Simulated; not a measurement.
# Rb3Cl6ScBr, a composed functional: a self-consistent calculation at fixed positions

Program: an electronic-structure code (development build), plane waves with its own PAW datasets. The cell is a crystal's, with a point defect. It was generated, and needn't be a real material.

## Input

Lengths are in Å, energies in eV and positions fractional. Keys for the starting density, mixing and convergence are left out.

```yaml
crystal:
  lattice:
    - [-0.012622, 5.469367, 5.48044]
    - [5.453526, -0.002896, 5.470713]
    - [5.460311, 5.466426, -0.009681]
  atoms:
    - { symbol: Rb, position: [0.246861, 0.253839, 0.296502] }
    - { symbol: Rb, position: [0.731905, 0.778741, 0.727913] }
    - { symbol: Rb, position: [0.509677, 0.519939, 0.494453] }
    - { symbol: Cl, position: [0.200273, 0.76596, 0.780951] }
    - { symbol: Cl, position: [0.747185, 0.240203, 0.780583] }
    - { symbol: Cl, position: [0.762549, 0.230195, 0.238231] }
    - { symbol: Cl, position: [0.23493, 0.777604, 0.232755] }
    - { symbol: Cl, position: [0.758087, 0.784484, 0.202719] }
    - { symbol: Cl, position: [0.20585, 0.216294, 0.792736] }
    - { symbol: Sc, position: [0.985132, 0.007333, 0.014066] }
    - { symbol: Br, position: [0.655413, 0.015646, 0.348466] }
kpoints:
  mp_grid: { grid: [3, 3, 3], shift: [0.5, 0.0, 0.5] }
magnetization:
  spin_polarized: false
scf:
  occupations: { method: fermi_dirac }
  lower_state_search: "off"
hamiltonian:
  pseudopotentials: { kind: paw }
  xc: { exchange: b88, correlation: vwn5 }
basis:
  ecutwfc: 420
```

## Result

- Free energy: -21586.0888 eV per cell, -1962.3717 eV per atom (its zero depends on the PAW datasets)
- Energy extrapolated to zero smearing: -21585.9879 eV per cell
- Valence electrons: 87
- k-points at the start of the run: 14
- Spin: not polarised

Electrons near each atom are the smooth valence density's integral over a sphere (radii in Å: Rb 1.40, Cl 1.28, Sc 1.40, Br 1.40). The spheres may overlap, only waves up to 11 Å⁻¹ are summed, and the values aren't ionic charges.

| Atom | Electrons |
|---|---|
| Rb 1 | 7.47 |
| Rb 2 | 7.49 |
| Rb 3 | 7.56 |
| Cl 4 | 6.27 |
| Cl 5 | 6.28 |
| Cl 6 | 6.82 |
| Cl 7 | 6.28 |
| Cl 8 | 6.50 |
| Cl 9 | 6.31 |
| Sc 10 | 9.78 |
| Br 11 | 7.19 |

Long-wave Fourier components of the smooth valence density, as its integral over the cell times exp(-iG·r), in electrons:

| h k l | d, Å | Re | Im |
|---|---|---|---|
| 1 0 0 | 6.327 | 3.00 | 6.28 |
| 0 0 1 | 6.322 | 2.57 | -5.33 |
| 0 1 0 | 6.312 | 14.2 | -0.09 |
| 1 1 1 | 6.308 | 12.9 | 0.03 |
| 1 1 0 | 5.480 | 11.9 | 4.54 |
| 1 0 1 | 5.469 | 19.5 | 1.85 |
| 0 1 1 | 5.463 | 11.0 | -3.80 |
| 1 0 -1 | 3.876 | 14.2 | -2.92 |
| 2 1 1 | 3.871 | 12.3 | 1.73 |
| 0 1 -1 | 3.871 | 13.1 | 3.59 |
| 1 -1 0 | 3.867 | 12.0 | 5.36 |
| 1 1 2 | 3.863 | 10.6 | -4.42 |
| 1 2 1 | 3.862 | 18.6 | -8.14 |
| 2 1 0 | 3.307 | -1.44 | -1.34 |

This state isn't known to be the ground state.
